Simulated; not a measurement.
# Cs4Si2As4, a composed functional: a self-consistent calculation at fixed positions

Program: an electronic-structure code (development build), plane waves with its own PAW datasets. The cell is strained, with displaced atoms. It was generated, and needn't be a real material.

## Input

Lengths are in Å, energies in eV and positions fractional. Keys for the starting density, mixing and convergence are left out.

```yaml
crystal:
  lattice:
    - [0.097025, -0.139267, 6.238488]
    - [7.324711, -3.761171, 3.310363]
    - [7.308443, 3.915036, -3.09236]
  atoms:
    - { symbol: Cs, position: [0.320717, 0.022625, 0.68247] }
    - { symbol: Cs, position: [0.654752, 0.988733, 0.309756] }
    - { symbol: Cs, position: [0.177008, 0.675425, 0.018004] }
    - { symbol: Cs, position: [0.836159, 0.302386, 0.978171] }
    - { symbol: Si, position: [0.251399, 0.49736, 0.496536] }
    - { symbol: Si, position: [0.773057, 0.484256, 0.517723] }
    - { symbol: As, position: [0.316675, 0.746302, 0.43459] }
    - { symbol: As, position: [0.676241, 0.234097, 0.591078] }
    - { symbol: As, position: [0.131329, 0.452652, 0.737066] }
    - { symbol: As, position: [0.843438, 0.553792, 0.243926] }
kpoints:
  mp_grid: { grid: [4, 3, 3], shift: [0.0, 0.5, 0.0] }
magnetization:
  spin_polarized: false
scf:
  occupations: { method: fermi_dirac }
  lower_state_search: "off"
hamiltonian:
  pseudopotentials: { kind: paw }
  xc:
    exchange: { pbe: { weight: 1.0, kappa: 1.118, mu: 0.1495 } }
    correlation: pbe
basis:
  ecutwfc: 420
```

## Result

- Free energy: -42960.6863 eV per cell, -4296.0686 eV per atom (its zero depends on the PAW datasets)
- Energy extrapolated to zero smearing: -42960.6855 eV per cell
- Valence electrons: 104
- k-points at the start of the run: 19
- Spin: not polarised

Electrons near each atom are the smooth valence density's integral over a sphere (radii in Å: Cs 1.40, Si 1.40, As 1.40). The spheres may overlap, only waves up to 11 Å⁻¹ are summed, and the values aren't ionic charges.

| Atom | Electrons |
|---|---|
| Cs 1 | 6.71 |
| Cs 2 | 6.70 |
| Cs 3 | 6.70 |
| Cs 4 | 6.71 |
| Si 5 | 3.54 |
| Si 6 | 3.47 |
| As 7 | 14.18 |
| As 8 | 14.20 |
| As 9 | 14.25 |
| As 10 | 14.08 |

Long-wave Fourier components of the smooth valence density, as its integral over the cell times exp(-iG·r), in electrons:

| h k l | d, Å | Re | Im |
|---|---|---|---|
| 0 1 1 | 7.313 | 20.0 | -0.03 |
| 0 0 1 | 6.756 | -22.7 | 2.22 |
| 0 1 0 | 6.635 | -22.8 | -0.62 |
| 1 1 0 | 5.798 | 1.74 | 0.56 |
| 1 0 -1 | 5.670 | -0.25 | 1.00 |
| 1 1 -1 | 4.910 | 0.22 | -2.40 |
| 1 0 0 | 4.699 | 4.94 | 0.35 |
| 0 1 2 | 4.135 | -9.54 | 4.05 |
| 1 2 0 | 4.095 | 19.3 | 1.70 |
| 1 0 -2 | 4.057 | -21.8 | -3.91 |
| 0 2 1 | 4.051 | -5.44 | -0.61 |
| 1 1 1 | 4.022 | -20.4 | -0.75 |
| 1 2 1 | 3.899 | 5.20 | -0.11 |
| 1 -1 -1 | 3.888 | 22.1 | 2.03 |

This state isn't known to be the ground state.
